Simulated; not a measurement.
# Ga4P4, a composed functional: a self-consistent calculation at fixed positions

Program: an electronic-structure code (development build), plane waves with its own PAW datasets. The cell is a known structure type with other elements put in, at an estimated volume, with no exact symmetry. It was generated, and needn't be a real material.

## Input

Lengths are in Å, energies in eV and positions fractional. Keys for the starting density, mixing and convergence are left out.

```yaml
crystal:
  lattice:
    - [-5.39049744, -0.00599104, 0.0101295]
    - [-0.0101295, 0.02054084, 5.46476102]
    - [2.69617501, 5.40023476, 2.7478566]
  atoms:
    - { symbol: Ga, position: [0.000131, 0.988086, 0.014395] }
    - { symbol: Ga, position: [0.512592, 0.494047, 0.99675] }
    - { symbol: Ga, position: [0.795212, 0.722533, 0.544296] }
    - { symbol: Ga, position: [0.270809, 0.249354, 0.475273] }
    - { symbol: P, position: [0.864739, 0.058896, 0.287412] }
    - { symbol: P, position: [0.371201, 0.732474, 0.232769] }
    - { symbol: P, position: [0.609837, 0.870561, 0.743265] }
    - { symbol: P, position: [0.14723, 0.40364, 0.751032] }
kpoints:
  mp_grid: { grid: [4, 4, 4], shift: [0.5, 0.0, 0.5] }
magnetization:
  spin_polarized: false
scf:
  occupations: { method: fermi_dirac }
  lower_state_search: "off"
hamiltonian:
  pseudopotentials: { kind: paw }
  xc: { exchange: r2scan, correlation: pbe }
basis:
  ecutwfc: 500
```

## Result

- Free energy: -18196.5176 eV per cell, -2274.5647 eV per atom (its zero depends on the PAW datasets)
- Energy extrapolated to zero smearing: -18196.5172 eV per cell
- Valence electrons: 72
- k-points at the start of the run: 32
- Spin: not polarised

Electrons near each atom are the smooth valence density's integral over a sphere (radii in Å: Ga 1.40, P 1.39). The spheres may overlap, only waves up to 11 Å⁻¹ are summed, and the values aren't ionic charges.

| Atom | Electrons |
|---|---|
| Ga 1 | 12.52 |
| Ga 2 | 12.26 |
| Ga 3 | 12.83 |
| Ga 4 | 12.02 |
| P 5 | 4.85 |
| P 6 | 4.86 |
| P 7 | 4.82 |
| P 8 | 4.92 |

Long-wave Fourier components of the smooth valence density, as its integral over the cell times exp(-iG·r), in electrons:

| h k l | d, Å | Re | Im |
|---|---|---|---|
| 0 0 1 | 5.387 | -0.05 | 0.67 |
| 0 1 1 | 4.888 | -2.12 | -3.56 |
| 0 1 0 | 4.859 | 0.49 | 3.01 |
| 1 0 -1 | 4.825 | 1.78 | 1.02 |
| 1 0 0 | 4.816 | 1.04 | 0.02 |
| 1 1 0 | 3.845 | -0.57 | 2.88 |
| 1 -1 -1 | 3.830 | 0.96 | 2.45 |
| 1 1 1 | 3.135 | 35.5 | -11.2 |
| 1 -1 -2 | 3.132 | 37.2 | -11.3 |
| 1 1 -1 | 3.124 | 36.9 | 6.82 |
| 1 -1 0 | 3.111 | 35.0 | 0.37 |
| 0 1 2 | 3.012 | 5.98 | -2.64 |
| 1 0 -2 | 2.992 | -5.19 | 2.68 |
| 0 1 -1 | 2.991 | 3.86 | 4.08 |

This state isn't known to be the ground state.
